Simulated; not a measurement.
# Si6Rh10, r2SCAN: a self-consistent calculation at fixed positions

Program: an electronic-structure code (development build), plane waves with its own PAW datasets. The cell is a known structure type with other elements put in, then strained and with its atoms displaced. It was generated, and needn't be a real material.

## Input

Lengths are in Å, energies in eV and positions fractional. Keys for the starting density, mixing and convergence are left out.

```yaml
crystal:
  lattice:
    - [3.508868, 6.0823, 0.00181]
    - [-3.501451, 6.078018, -0.005494]
    - [0.005509, -0.001604, 5.297109]
  atoms:
    - { symbol: Si, position: [0.603471, 0.410839, 0.250931] }
    - { symbol: Si, position: [0.612413, 0.978876, 0.748074] }
    - { symbol: Si, position: [0.986848, 0.595445, 0.22005] }
    - { symbol: Si, position: [0.402609, 0.590682, 0.731034] }
    - { symbol: Si, position: [0.396591, 0.999858, 0.27071] }
    - { symbol: Si, position: [0.998892, 0.39136, 0.771772] }
    - { symbol: Rh, position: [0.299462, 0.361073, 0.007394] }
    - { symbol: Rh, position: [0.650904, 0.683989, 0.521487] }
    - { symbol: Rh, position: [0.681286, 0.680584, 0.019652] }
    - { symbol: Rh, position: [0.338731, 0.319276, 0.468877] }
    - { symbol: Rh, position: [0.251353, 0.744834, 0.245022] }
    - { symbol: Rh, position: [0.235848, 0.015888, 0.738626] }
    - { symbol: Rh, position: [0.024392, 0.232969, 0.244894] }
    - { symbol: Rh, position: [0.761295, 0.236151, 0.735806] }
    - { symbol: Rh, position: [0.774763, 0.988428, 0.247287] }
    - { symbol: Rh, position: [0.994565, 0.750592, 0.719335] }
kpoints:
  mp_grid: { grid: [3, 3, 4], shift: [0.5, 0.0, 0.0] }
magnetization:
  spin_polarized: false
scf:
  occupations: { method: gaussian, width: 0.0219 }
  lower_state_search: "off"
hamiltonian:
  pseudopotentials: { kind: paw }
  xc: r2scan
basis:
  ecutwfc: 500
```

## Result

- Free energy: -67995.6941 eV per cell, -4249.7309 eV per atom (its zero depends on the PAW datasets)
- Energy extrapolated to zero smearing: -67995.6922 eV per cell
- Valence electrons: 194
- k-points at the start of the run: 19
- Spin: not polarised

Electrons near each atom are the smooth valence density's integral over a sphere (radii in Å: Si 1.40, Rh 1.40). The spheres may overlap, only waves up to 11 Å⁻¹ are summed, and the values aren't ionic charges.

| Atom | Electrons |
|---|---|
| Si 1 | 3.60 |
| Si 2 | 3.89 |
| Si 3 | 4.21 |
| Si 4 | 3.61 |
| Si 5 | 3.98 |
| Si 6 | 3.89 |
| Rh 7 | 16.71 |
| Rh 8 | 16.75 |
| Rh 9 | 16.80 |
| Rh 10 | 16.64 |
| Rh 11 | 16.31 |
| Rh 12 | 16.33 |
| Rh 13 | 16.41 |
| Rh 14 | 16.26 |
| Rh 15 | 16.25 |
| Rh 16 | 16.34 |

Long-wave Fourier components of the smooth valence density, as its integral over the cell times exp(-iG·r), in electrons:

| h k l | d, Å | Re | Im |
|---|---|---|---|
| 1 1 0 | 6.080 | -7.33 | 0.73 |
| 1 0 0 | 6.077 | 3.57 | -2.69 |
| 0 1 0 | 6.070 | 0.34 | 2.19 |
| 0 0 1 | 5.297 | -3.52 | -3.66 |
| 1 0 1 | 3.996 | -1.50 | 0.73 |
| 0 1 -1 | 3.995 | -4.15 | -1.47 |
| 1 1 -1 | 3.995 | -5.87 | -0.96 |
| 1 1 1 | 3.993 | -0.05 | 0.85 |
| 1 0 -1 | 3.990 | 9.07 | -1.85 |
| 0 1 1 | 3.987 | -5.08 | 1.89 |
| 2 1 0 | 3.511 | 17.2 | 2.99 |
| 1 2 0 | 3.507 | 18.4 | -5.59 |
| 1 -1 0 | 3.505 | 28.1 | 7.63 |
| 2 2 0 | 3.040 | -33.9 | 3.86 |

This state isn't known to be the ground state.
